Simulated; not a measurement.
# LaPd3, r2SCAN: a self-consistent calculation at fixed positions

Program: an electronic-structure code (development build), plane waves with its own PAW datasets. The cell is a known structure type with other elements put in, then strained and with its atoms displaced. It was generated, and needn't be a real material.

## Input

Lengths are in Å, energies in eV and positions fractional. Keys for the starting density, mixing and convergence are left out.

```yaml
crystal:
  lattice:
    - [4.423967, 0.038408, -0.032126]
    - [0.038408, 4.065198, -0.109226]
    - [-0.032126, -0.109226, 4.170223]
  atoms:
    - { symbol: La, position: [0.968012, 0.968963, 0.994414] }
    - { symbol: Pd, position: [0.014891, 0.498307, 0.496077] }
    - { symbol: Pd, position: [0.504145, 0.963422, 0.474461] }
    - { symbol: Pd, position: [0.531583, 0.527192, 0.981984] }
kpoints:
  mp_grid: { grid: [4, 5, 4], shift: [0.5, 0.5, 0.0] }
magnetization:
  spin_polarized: false
scf:
  occupations: { method: gaussian, width: 0.1003 }
  lower_state_search: "off"
hamiltonian:
  pseudopotentials: { kind: paw }
  xc: r2scan
basis:
  ecutwfc: 500
```

## Result

- Free energy: -27224.7624 eV per cell, -6806.1906 eV per atom (its zero depends on the PAW datasets)
- Energy extrapolated to zero smearing: -27224.7605 eV per cell
- Valence electrons: 65
- k-points at the start of the run: 40
- Spin: not polarised

Electrons near each atom are the smooth valence density's integral over a sphere (radii in Å: La 1.40, Pd 1.40). The spheres may overlap, only waves up to 11 Å⁻¹ are summed, and the values aren't ionic charges.

| Atom | Electrons |
|---|---|
| La 1 | 8.43 |
| Pd 2 | 17.36 |
| Pd 3 | 17.34 |
| Pd 4 | 17.38 |

Long-wave Fourier components of the smooth valence density, as its integral over the cell times exp(-iG·r), in electrons:

| h k l | d, Å | Re | Im |
|---|---|---|---|
| 1 0 0 | 4.423 | -7.97 | 3.26 |
| 0 0 1 | 4.165 | -7.96 | -0.81 |
| 0 1 0 | 4.061 | -8.33 | 6.67 |
| 1 0 -1 | 3.054 | -7.32 | 3.52 |
| 1 1 0 | 3.018 | -8.55 | -4.08 |
| 1 0 1 | 3.011 | -7.84 | 4.35 |
| 0 1 -1 | 2.988 | -7.21 | 2.96 |
| 1 -1 0 | 2.965 | -7.22 | 3.83 |
| 0 1 1 | 2.834 | -6.77 | -2.37 |
| 1 1 -1 | 2.503 | 31.0 | -4.28 |
| 1 -1 1 | 2.450 | 31.5 | -0.75 |
| 1 1 1 | 2.389 | 29.4 | 1.39 |
| 1 -1 -1 | 2.383 | 29.5 | -6.36 |
| 2 0 0 | 2.212 | 26.6 | -4.59 |

This state isn't known to be the ground state.
